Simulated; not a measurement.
# Er4Rh8, PBE +U: a self-consistent calculation at fixed positions

Program: an electronic-structure code (development build), plane waves with its own PAW datasets. The cell matches entry 1524404 of the Crystallography Open Database, at 0.963 times its volume per atom.

## Input

Lengths are in Å, energies in eV and positions fractional. Keys for the starting density, mixing and convergence are left out.

```yaml
crystal:
  lattice:
    - [0.0, 3.68620551, 3.68620551]
    - [7.37241103, 0.0, 7.37241103]
    - [3.68620551, 3.68620551, 0.0]
  atoms:
    - { symbol: Er, position: [0.0, 0.0, 0.0], spin: 3.0 }
    - { symbol: Er, position: [0.0, 0.5, 0.0], spin: 3.0 }
    - { symbol: Er, position: [0.25, 0.125, 0.25], spin: 3.0 }
    - { symbol: Er, position: [0.25, 0.625, 0.25], spin: 3.0 }
    - { symbol: Rh, position: [0.625, 0.3125, 0.625], spin: 1.0 }
    - { symbol: Rh, position: [0.625, 0.8125, 0.625], spin: 1.0 }
    - { symbol: Rh, position: [0.125, 0.3125, 0.625], spin: 1.0 }
    - { symbol: Rh, position: [0.125, 0.8125, 0.625], spin: 1.0 }
    - { symbol: Rh, position: [0.625, 0.3125, 0.125], spin: 1.0 }
    - { symbol: Rh, position: [0.625, 0.8125, 0.125], spin: 1.0 }
    - { symbol: Rh, position: [0.625, 0.0625, 0.625], spin: 1.0 }
    - { symbol: Rh, position: [0.625, 0.5625, 0.625], spin: 1.0 }
kpoints:
  mp_grid: { grid: [4, 2, 4], shift: [0.0, 0.0, 0.0] }
magnetization:
  spin_polarized: true
scf:
  occupations: { method: gaussian, width: 0.2948 }
hamiltonian:
  pseudopotentials: { kind: paw }
  xc: pbe
  hubbard:
    projectors: all-electron-ortho-atomic
    sites:
      - { species: Er, l: f, u_eff: 5.9 }
      - { species: Rh, l: d, u_eff: 1.61 }
basis:
  ecutwfc: 420
```

## Result

- Free energy: -99568.2349 eV per cell, -8297.3529 eV per atom (its zero depends on the PAW datasets)
- Energy extrapolated to zero smearing: -99568.0368 eV per cell
- Valence electrons: 224
- k-points at the start of the run: 20 (the crystal's symmetry wasn't imposed)
- Spin: collinear

Electrons near each atom are the smooth valence density's integral over a sphere (radii in Å: Er 1.40, Rh 1.40). The spheres may overlap, only waves up to 11 Å⁻¹ are summed, and the values aren't ionic charges. The spin moments are the program's own, from other spheres that don't overlap.

| Atom | Electrons | Spin moment, μB |
|---|---|---|
| Er 1 | 19.94 | 3.02 |
| Er 2 | 19.94 | 3.02 |
| Er 3 | 19.94 | 3.02 |
| Er 4 | 19.94 | 3.02 |
| Rh 5 | 16.55 | -0.03 |
| Rh 6 | 16.55 | -0.03 |
| Rh 7 | 16.55 | -0.03 |
| Rh 8 | 16.55 | -0.03 |
| Rh 9 | 16.55 | -0.03 |
| Rh 10 | 16.55 | -0.03 |
| Rh 11 | 16.55 | -0.03 |
| Rh 12 | 16.55 | -0.03 |

Long-wave Fourier components of the smooth valence density, as its integral over the cell times exp(-iG·r), in electrons:

| h k l | d, Å | Re | Im |
|---|---|---|---|
| 0 2 0 | 4.256 | -3.33 | 3.33 |
| 1 2 1 | 4.256 | -3.33 | -3.33 |
| 1 0 0 | 4.256 | -3.33 | 3.33 |
| 0 0 1 | 4.256 | -3.33 | 3.33 |
| 1 4 1 | 2.607 | 51.6 | 0.00 |
| 0 2 -1 | 2.607 | 51.6 | 0.00 |
| 1 -2 0 | 2.607 | 51.6 | 0.00 |
| 1 0 -1 | 2.607 | 51.6 | 0.00 |
| 2 2 1 | 2.607 | 51.6 | 0.00 |
| 1 2 2 | 2.607 | 51.6 | 0.00 |
| 1 4 0 | 2.223 | 44.6 | 44.6 |
| 0 4 1 | 2.223 | 44.6 | 44.6 |
| 2 4 1 | 2.223 | 44.6 | -44.6 |
| 1 4 2 | 2.223 | 44.6 | -44.6 |

This state isn't known to be the ground state. An open f shell has many self-consistent states, and a run often ends in a higher one.
